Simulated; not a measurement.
# Lu3K3S6, PBE: a self-consistent calculation at fixed positions

Program: an electronic-structure code (development build), plane waves with its own PAW datasets. The cell is a slab in vacuum. It was generated, and needn't be a real material.

## Input

Lengths are in Å, energies in eV and positions fractional. Keys for the starting density, mixing and convergence are left out.

```yaml
crystal:
  lattice:
    - [7.498542, 0.0, 0.0]
    - [1.0214, -3.702655, 0.0]
    - [0.0, 0.0, 20.148832]
  atoms:
    - { symbol: Lu, position: [0.468751, 0.454568, 0.028328] }
    - { symbol: Lu, position: [0.453389, 0.004202, 0.201568] }
    - { symbol: Lu, position: [0.370518, 0.539996, 0.354241] }
    - { symbol: K, position: [0.90559, 0.696345, 0.097002] }
    - { symbol: K, position: [0.894646, 0.301482, 0.271354] }
    - { symbol: K, position: [0.856158, 0.749426, 0.432372] }
    - { symbol: S, position: [0.62754, 0.357997, 0.134014] }
    - { symbol: S, position: [0.570599, 0.868812, 0.307985] }
    - { symbol: S, position: [0.496785, 0.495404, 0.472432] }
    - { symbol: S, position: [0.283272, 0.074188, 0.054913] }
    - { symbol: S, position: [0.228701, 0.585445, 0.231981] }
    - { symbol: S, position: [0.151612, 0.112298, 0.392134] }
kpoints:
  mp_grid: { grid: [3, 5, 1], shift: [0.0, 0.5, 0.0] }
magnetization:
  spin_polarized: false
scf:
  occupations: { method: gaussian, width: 0.0682 }
hamiltonian:
  pseudopotentials: { kind: paw }
  xc: pbe
basis:
  ecutwfc: 420
```

## Result

- Free energy: -54237.4387 eV per cell, -4519.7866 eV per atom (its zero depends on the PAW datasets)
- Energy extrapolated to zero smearing: -54237.4354 eV per cell
- Valence electrons: 138
- k-points at the start of the run: 8
- Spin: not polarised

Electrons near each atom are the smooth valence density's integral over a sphere (radii in Å: Lu 1.40, K 1.40, S 1.32). The spheres may overlap, only waves up to 11 Å⁻¹ are summed, and the values aren't ionic charges.

| Atom | Electrons |
|---|---|
| Lu 1 | 23.12 |
| Lu 2 | 23.16 |
| Lu 3 | 23.13 |
| K 4 | 7.88 |
| K 5 | 7.89 |
| K 6 | 7.86 |
| S 7 | 5.57 |
| S 8 | 5.66 |
| S 9 | 5.10 |
| S 10 | 5.52 |
| S 11 | 5.47 |
| S 12 | 5.40 |

Long-wave Fourier components of the smooth valence density, as its integral over the cell times exp(-iG·r), in electrons:

| h k l | d, Å | Re | Im |
|---|---|---|---|
| 0 0 1 | 20.149 | 12.1 | -87.5 |
| 0 0 2 | 10.074 | -2.52 | 2.52 |
| 1 0 0 | 7.229 | -53.9 | -21.4 |
| 1 0 1 | 6.804 | -33.0 | 32.2 |
| 1 0 -1 | 6.804 | -2.34 | -30.2 |
| 0 0 3 | 6.716 | 20.4 | -21.6 |
| 1 0 2 | 5.873 | 9.23 | 10.9 |
| 1 0 -2 | 5.873 | -11.8 | -2.10 |
| 0 0 4 | 5.037 | 5.09 | -6.94 |
| 1 0 3 | 4.920 | -13.5 | -16.7 |
| 1 0 -3 | 4.920 | -11.0 | -17.4 |
| 1 0 4 | 4.133 | -17.1 | 5.83 |
| 1 0 -4 | 4.133 | -7.57 | 1.33 |
| 0 0 5 | 4.030 | 25.1 | -12.4 |

This state isn't known to be the ground state.
